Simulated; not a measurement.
# ZnTe, PBE: a self-consistent calculation at fixed positions

Program: an electronic-structure code (development build), plane waves with its own PAW datasets. The cell matches entry 1540181 of the Crystallography Open Database, at 0.984 times its volume per atom.

## Input

Lengths are in Å, energies in eV and positions fractional. Keys for the starting density, mixing and convergence are left out.

```yaml
crystal:
  lattice:
    - [0.0, 3.027895, 3.027895]
    - [3.027895, 0.0, 3.027895]
    - [3.027895, 3.027895, 0.0]
  atoms:
    - { symbol: Zn, position: [0.0, 0.0, 0.0] }
    - { symbol: Te, position: [0.25, 0.25, 0.25] }
kpoints:
  mp_grid: { grid: [5, 5, 5], shift: [0.0, 0.0, 0.0] }
magnetization:
  spin_polarized: false
scf:
  occupations: { method: fermi_dirac }
  lower_state_search: "off"
hamiltonian:
  pseudopotentials: { kind: paw }
  xc: pbe
basis:
  ecutwfc: 420
```

## Result

- Free energy: -10299.8677 eV per cell, -5149.9338 eV per atom (its zero depends on the PAW datasets)
- Energy extrapolated to zero smearing: -10299.8676 eV per cell
- Valence electrons: 28
- k-points at the start of the run: 10
- Spin: not polarised

Electrons near each atom are the smooth valence density's integral over a sphere (radii in Å: Zn 1.40, Te 1.40). The spheres may overlap, only waves up to 11 Å⁻¹ are summed, and the values aren't ionic charges.

| Atom | Electrons |
|---|---|
| Zn 1 | 11.30 |
| Te 2 | 14.28 |

Long-wave Fourier components of the smooth valence density, as its integral over the cell times exp(-iG·r), in electrons:

| h k l | d, Å | Re | Im |
|---|---|---|---|
| 0 0 1 | 3.496 | 9.08 | -10.6 |
| 0 1 0 | 3.496 | 9.08 | -10.6 |
| 1 0 0 | 3.496 | 9.08 | -10.6 |
| 1 1 1 | 3.496 | 9.08 | 10.6 |
| 0 1 1 | 3.028 | -1.03 | 0.00 |
| 1 0 1 | 3.028 | -1.03 | 0.00 |
| 1 1 0 | 3.028 | -1.03 | 0.00 |
| 0 1 -1 | 2.141 | 13.3 | 0.00 |
| 1 0 -1 | 2.141 | 13.3 | 0.00 |
| 1 1 2 | 2.141 | 13.3 | 0.00 |
| 1 2 1 | 2.141 | 13.3 | 0.00 |
| 1 -1 0 | 2.141 | 13.3 | 0.00 |
| 2 1 1 | 2.141 | 13.3 | 0.00 |
| 0 1 2 | 1.826 | 5.86 | 5.22 |

This state isn't known to be the ground state.
